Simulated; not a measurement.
# Sr2H2I2, a composed functional: a self-consistent calculation at fixed positions

Program: an electronic-structure code (development build), plane waves with its own PAW datasets. The cell is strained, with displaced atoms. It was generated, and needn't be a real material.

## Input

Lengths are in Å, energies in eV and positions fractional. Keys for the starting density, mixing and convergence are left out.

```yaml
crystal:
  lattice:
    - [4.362129, -0.041987, -0.010754]
    - [-0.041987, 4.393717, -0.017973]
    - [-0.020789, -0.034746, 8.506284]
  atoms:
    - { symbol: Sr, position: [0.99749, 0.51974, 0.189768] }
    - { symbol: Sr, position: [0.473326, 0.016227, 0.79421] }
    - { symbol: H, position: [0.056808, 0.028021, 0.966491] }
    - { symbol: H, position: [0.499286, 0.485342, 0.996325] }
    - { symbol: I, position: [0.981959, 0.439471, 0.696787] }
    - { symbol: I, position: [0.504101, 0.952291, 0.282435] }
kpoints:
  mp_grid: { grid: [4, 4, 2], shift: [0.0, 0.0, 0.0] }
magnetization:
  spin_polarized: false
scf:
  occupations: { method: fermi_dirac, width: 0.1291 }
  lower_state_search: "off"
hamiltonian:
  pseudopotentials: { kind: paw }
  xc: { exchange: { rpbe: 0.66, rpw86: 0.34 }, correlation: pbe }
basis:
  ecutwfc: 420
```

## Result

- Free energy: -22233.8572 eV per cell, -3705.6429 eV per atom (its zero depends on the PAW datasets)
- Energy extrapolated to zero smearing: -22233.8572 eV per cell
- Valence electrons: 56
- k-points at the start of the run: 20
- Spin: not polarised

Electrons near each atom are the smooth valence density's integral over a sphere (radii in Å: Sr 1.40, H 0.66, I 1.40). The spheres may overlap, only waves up to 11 Å⁻¹ are summed, and the values aren't ionic charges.

| Atom | Electrons |
|---|---|
| Sr 1 | 8.02 |
| Sr 2 | 8.05 |
| H 3 | 0.63 |
| H 4 | 0.62 |
| I 5 | 15.22 |
| I 6 | 15.22 |

Long-wave Fourier components of the smooth valence density, as its integral over the cell times exp(-iG·r), in electrons:

| h k l | d, Å | Re | Im |
|---|---|---|---|
| 0 0 1 | 8.506 | -0.63 | 0.01 |
| 0 1 0 | 4.393 | 0.37 | -1.12 |
| 1 0 0 | 4.362 | -0.06 | 0.48 |
| 0 0 2 | 4.253 | -30.0 | -3.45 |
| 0 1 -1 | 3.916 | -8.48 | 11.6 |
| 0 1 1 | 3.890 | 10.0 | -10.3 |
| 1 0 -1 | 3.889 | -1.13 | -13.7 |
| 1 0 1 | 3.873 | -0.90 | 11.4 |
| 1 -1 0 | 3.125 | -27.8 | 3.94 |
| 0 1 -2 | 3.068 | 0.70 | -16.0 |
| 1 1 0 | 3.066 | -26.8 | -7.83 |
| 1 0 -2 | 3.053 | 0.65 | 15.1 |
| 0 1 2 | 3.043 | -5.10 | 15.8 |
| 1 0 2 | 3.037 | 3.05 | -16.6 |

This state isn't known to be the ground state.
